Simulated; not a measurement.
# O8Rb3, r2SCAN: a self-consistent calculation at fixed positions

Program: an electronic-structure code (development build), plane waves with its own PAW datasets. The cell is a crystal's, with a point defect. It was generated, and needn't be a real material.

## Input

Lengths are in Å, energies in eV and positions fractional. Keys for the starting density, mixing and convergence are left out.

```yaml
crystal:
  lattice:
    - [-3.496693, 3.516791, 4.062917]
    - [3.475538, -3.389832, 3.933341]
    - [3.514681, 3.40782, -3.951848]
  atoms:
    - { symbol: O, position: [0.332428, 0.32691, 0.262288] }
    - { symbol: O, position: [0.67478, 0.929434, 0.997381] }
    - { symbol: O, position: [0.089662, 0.071745, 0.742703] }
    - { symbol: O, position: [0.928031, 0.659745, 0.991061] }
    - { symbol: Rb, position: [0.506955, 0.522203, 0.996235] }
    - { symbol: O, position: [0.250309, 0.269324, 0.410791] }
    - { symbol: O, position: [0.709952, 0.162755, 0.005746] }
    - { symbol: O, position: [0.837154, 0.837102, 0.573921] }
    - { symbol: O, position: [0.175835, 0.746525, 0.032635] }
    - { symbol: Rb, position: [0.780636, 0.261522, 0.504641] }
    - { symbol: Rb, position: [0.256243, 0.767614, 0.505095] }
kpoints:
  mp_grid: { grid: [4, 4, 4], shift: [0.5, 0.0, 0.0] }
magnetization:
  spin_polarized: false
scf:
  occupations: { method: fermi_dirac }
  lower_state_search: "off"
hamiltonian:
  pseudopotentials: { kind: paw }
  xc: r2scan
total_charge: -2
basis:
  ecutwfc: 500
```

## Result

- Free energy: -14358.9110 eV per cell, -1305.3555 eV per atom (its zero depends on the PAW datasets)
- Energy extrapolated to zero smearing: -14358.7321 eV per cell
- Valence electrons: 77
- k-points at the start of the run: 32
- Spin: not polarised

Electrons near each atom are the smooth valence density's integral over a sphere (radii in Å: O 0.95, Rb 1.40). The spheres may overlap, only waves up to 11 Å⁻¹ are summed, and the values aren't ionic charges.

| Atom | Electrons |
|---|---|
| O 1 | 5.72 |
| O 2 | 5.69 |
| O 3 | 5.54 |
| O 4 | 5.62 |
| Rb 5 | 7.56 |
| O 6 | 5.74 |
| O 7 | 5.69 |
| O 8 | 5.53 |
| O 9 | 5.63 |
| Rb 10 | 7.56 |
| Rb 11 | 7.57 |

Long-wave Fourier components of the smooth valence density, as its integral over the cell times exp(-iG·r), in electrons:

| h k l | d, Å | Re | Im |
|---|---|---|---|
| 1 0 0 | 5.317 | 2.76 | -0.59 |
| 1 0 -1 | 5.276 | 1.08 | 0.81 |
| 0 1 0 | 5.248 | 3.08 | 0.77 |
| 0 1 -1 | 5.152 | 2.73 | 0.64 |
| 0 0 1 | 4.931 | 5.04 | -0.73 |
| 1 -1 0 | 4.905 | 4.35 | 0.04 |
| 1 1 -1 | 3.997 | -6.87 | 2.19 |
| 1 -1 -1 | 3.495 | -4.07 | -1.30 |
| 1 -1 1 | 3.461 | -3.17 | -0.31 |
| 2 0 -1 | 3.139 | 6.99 | -18.1 |
| 1 1 0 | 3.134 | 5.99 | 12.1 |
| 1 1 -2 | 3.077 | 6.40 | 15.6 |
| 0 2 -1 | 3.059 | 6.60 | -19.2 |
| 1 0 1 | 2.923 | -10.0 | 13.4 |

This state isn't known to be the ground state.
